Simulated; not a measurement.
# Ir6Hf2, a composed functional: a self-consistent calculation at fixed positions

Program: an electronic-structure code (development build), plane waves with its own PAW datasets. The cell is a slab in vacuum. It was generated, and needn't be a real material.

## Input

Lengths are in Å, energies in eV and positions fractional. Keys for the starting density, mixing and convergence are left out.

```yaml
crystal:
  lattice:
    - [4.071677, 0.0, 0.0]
    - [0.08148, -4.040337, 0.0]
    - [0.0, 0.0, 23.23388348]
  atoms:
    - { symbol: Ir, position: [0.038658, 0.472107, 0.37407475] }
    - { symbol: Ir, position: [0.983363, 0.492895, 0.55307447] }
    - { symbol: Ir, position: [0.448649, 0.460631, 0.46098704] }
    - { symbol: Ir, position: [0.534159, 0.489194, 0.63415501] }
    - { symbol: Ir, position: [0.57503, 0.981195, 0.365845] }
    - { symbol: Ir, position: [0.559085, 0.956905, 0.53295034] }
    - { symbol: Hf, position: [0.034644, 0.977335, 0.45280163] }
    - { symbol: Hf, position: [0.02476, 0.931282, 0.62116521] }
kpoints:
  mp_grid: { grid: [5, 5, 1], shift: [0.0, 0.0, 0.0] }
magnetization:
  spin_polarized: false
scf:
  occupations: { method: methfessel_paxton, width: 0.0127 }
  lower_state_search: "off"
hamiltonian:
  pseudopotentials: { kind: paw }
  xc: { exchange: { rpbe: 0.22, rpw86: 0.78 }, correlation: pbe }
efield:
  axis: 3
  dipole_correction: true
basis:
  ecutwfc: 420
```

## Result

- Free energy: -103546.9599 eV per cell, -12943.3700 eV per atom (its zero depends on the PAW datasets)
- Energy extrapolated to zero smearing: -103546.9599 eV per cell
- Valence electrons: 154
- k-points at the start of the run: 13
- Spin: not polarised

Electrons near each atom are the smooth valence density's integral over a sphere (radii in Å: Ir 1.40, Hf 1.40). The spheres may overlap, only waves up to 11 Å⁻¹ are summed, and the values aren't ionic charges.

| Atom | Electrons |
|---|---|
| Ir 1 | 15.84 |
| Ir 2 | 16.19 |
| Ir 3 | 16.07 |
| Ir 4 | 15.87 |
| Ir 5 | 15.69 |
| Ir 6 | 16.10 |
| Hf 7 | 24.26 |
| Hf 8 | 24.20 |

Long-wave Fourier components of the smooth valence density, as its integral over the cell times exp(-iG·r), in electrons:

| h k l | d, Å | Re | Im |
|---|---|---|---|
| 0 0 1 | 23.234 | -126 | 3.16 |
| 0 0 2 | 11.617 | 60.3 | -3.70 |
| 0 0 3 | 7.745 | 4.58 | 0.41 |
| 0 0 4 | 5.809 | -35.7 | 5.89 |
| 0 0 5 | 4.647 | 27.2 | -12.7 |
| 1 0 0 | 4.071 | 17.7 | -0.32 |
| 0 1 0 | 4.040 | 13.7 | 9.65 |
| 1 0 1 | 4.010 | -16.8 | 4.32 |
| 1 0 -1 | 4.010 | -14.0 | -1.85 |
| 0 1 1 | 3.981 | -18.3 | -9.29 |
| 0 1 -1 | 3.981 | -6.14 | -5.92 |
| 0 0 6 | 3.872 | 1.32 | 16.8 |
| 1 0 2 | 3.842 | 12.4 | -7.23 |
| 1 0 -2 | 3.842 | 4.89 | 1.19 |

This state isn't known to be the ground state.
